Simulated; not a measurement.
# Se4Nb2Na2, HSE06: a self-consistent calculation at fixed positions

Program: an electronic-structure code (development build), plane waves with its own PAW datasets. The cell matches entry 1538426 of the Crystallography Open Database, at 1.020 times its volume per atom.

## Input

Lengths are in Å, energies in eV and positions fractional. Keys for the starting density, mixing and convergence are left out.

```yaml
crystal:
  lattice:
    - [1.749756, 3.030662, 0.0]
    - [-1.749756, 3.030662, 0.0]
    - [0.0, 0.0, 15.469935]
  atoms:
    - { symbol: Se, position: [0.3333, 0.3334, 0.141] }
    - { symbol: Se, position: [0.6666, 0.6667, 0.641] }
    - { symbol: Se, position: [0.3333, 0.3334, 0.359] }
    - { symbol: Se, position: [0.6667, 0.6667, 0.859] }
    - { symbol: Nb, position: [0.0, 0.0, 0.25] }
    - { symbol: Nb, position: [0.0, 0.0, 0.75] }
    - { symbol: Na, position: [0.0, 0.0, 0.0] }
    - { symbol: Na, position: [0.0, 0.0, 0.5] }
kpoints:
  mp_grid: { grid: [4, 4, 1], shift: [0, 0, 0] }
magnetization:
  spin_polarized: false
scf:
  occupations: { method: gaussian, width: 0.2957 }
hamiltonian:
  pseudopotentials: { kind: paw }
  xc: hse06
basis:
  ecutwfc: 420
```

## Result

The hybrid ran on the mesh above. Its free energy and density were then corrected to a 6×6×2 mesh, by adding the change that a PBE run showed between the two meshes.

- Free energy: -33972.8099 eV per cell, -4246.6012 eV per atom (its zero depends on the PAW datasets)
- Valence electrons: 108
- k-points at the start of the run: 7
- Spin: not polarised

Electrons near each atom are the smooth valence density's integral over a sphere (radii in Å: Se 1.40, Nb 1.40, Na 1.40). The spheres may overlap, only waves up to 11 Å⁻¹ are summed, and the values aren't ionic charges.

| Atom | Electrons |
|---|---|
| Se 1 | 15.22 |
| Se 2 | 15.22 |
| Se 3 | 15.22 |
| Se 4 | 15.22 |
| Nb 5 | 11.30 |
| Nb 6 | 11.30 |
| Na 7 | 8.25 |
| Na 8 | 8.25 |

Long-wave Fourier components of the smooth valence density, as its integral over the cell times exp(-iG·r), in electrons:

| h k l | d, Å | Re | Im |
|---|---|---|---|
| 0 0 2 | 7.735 | -18.4 | 0.00 |
| 0 0 4 | 3.868 | -14.8 | 0.00 |
| 0 1 0 | 3.031 | 5.01 | 0.01 |
| 1 0 0 | 3.031 | 5.02 | 0.00 |
| 1 1 0 | 3.031 | 5.02 | 0.00 |
| 0 1 1 | 2.974 | -29.0 | 0.01 |
| 0 1 -1 | 2.974 | 29.0 | -0.01 |
| 1 0 1 | 2.974 | -29.0 | 0.00 |
| 1 0 -1 | 2.974 | 29.0 | 0.01 |
| 1 1 1 | 2.974 | 29.0 | 0.00 |
| 1 1 -1 | 2.974 | -29.0 | 0.01 |
| 0 1 2 | 2.822 | 4.69 | 0.00 |
| 0 1 -2 | 2.822 | 4.69 | 0.00 |
| 1 0 2 | 2.822 | 4.68 | 0.01 |

This state isn't known to be the ground state.
